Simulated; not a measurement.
# N2Zn2Li2, PBE0: a self-consistent calculation at fixed positions

Program: an electronic-structure code (development build), plane waves with its own PAW datasets. The cell is strained, with displaced atoms. It was generated, and needn't be a real material.

## Input

Lengths are in Å, energies in eV and positions fractional. Keys for the starting density, mixing and convergence are left out.

```yaml
crystal:
  lattice:
    - [-2.406372, 5.048531, 2.603413]
    - [2.465896, 0.045178, 2.572582]
    - [2.400456, 2.465999, 0.110617]
  atoms:
    - { symbol: "N", position: [0.031596, 0.059361, 0.93896] }
    - { symbol: "N", position: [0.509031, 0.51196, 0.018507] }
    - { symbol: Zn, position: [0.356245, 0.078204, 0.775207] }
    - { symbol: Zn, position: [0.893207, 0.679102, 0.666582] }
    - { symbol: Li, position: [0.129826, 0.299936, 0.2745] }
    - { symbol: Li, position: [0.626706, 0.93936, 0.21965] }
kpoints:
  mp_grid: { grid: [2, 4, 4], shift: [0, 0, 0] }
magnetization:
  spin_polarized: false
scf:
  occupations: { method: fermi_dirac, width: 0.0497 }
hamiltonian:
  pseudopotentials: { kind: paw }
  xc: pbe0
basis:
  ecutwfc: 420
```

## Result

The hybrid ran on the mesh above. Its free energy and density were then corrected to a 3×6×6 mesh, by adding the change that a PBE run showed between the two meshes.

- Free energy: -7816.2931 eV per cell, -1302.7155 eV per atom (its zero depends on the PAW datasets)
- Valence electrons: 40
- k-points at the start of the run: 20
- Spin: not polarised

Electrons near each atom are the smooth valence density's integral over a sphere (radii in Å: N 1.02, Zn 1.40, Li 1.40). The spheres may overlap, only waves up to 11 Å⁻¹ are summed, and the values aren't ionic charges.

| Atom | Electrons |
|---|---|
| N 1 | 4.93 |
| N 2 | 4.79 |
| Zn 3 | 11.85 |
| Zn 4 | 11.53 |
| Li 5 | 4.02 |
| Li 6 | 3.50 |

Long-wave Fourier components of the smooth valence density, as the integral over the cell of the density times exp(-iG·r), in electrons:

| h k l | d, Å | Re | Im |
|---|---|---|---|
| 1 0 0 | 5.760 | 1.57 | -2.43 |
| 0 1 0 | 3.020 | 4.76 | 1.50 |
| 0 1 1 | 2.963 | -0.24 | -0.29 |
| 1 0 1 | 2.927 | -2.57 | -1.35 |
| 1 1 1 | 2.926 | 9.27 | -14.3 |
| 2 0 0 | 2.880 | 6.35 | 10.6 |
| 1 -1 0 | 2.860 | 7.32 | -12.1 |
| 0 0 1 | 2.759 | 3.53 | 12.2 |
| 1 1 0 | 2.521 | -11.6 | -1.74 |
| 2 0 1 | 2.481 | -12.5 | -3.39 |
| 1 -1 -1 | 2.417 | -12.3 | 2.32 |
| 2 1 1 | 2.357 | -2.38 | -2.12 |
| 2 -1 0 | 2.264 | 1.86 | -0.16 |
| 1 0 -1 | 2.202 | -5.80 | -4.62 |

This state isn't known to be the ground state.
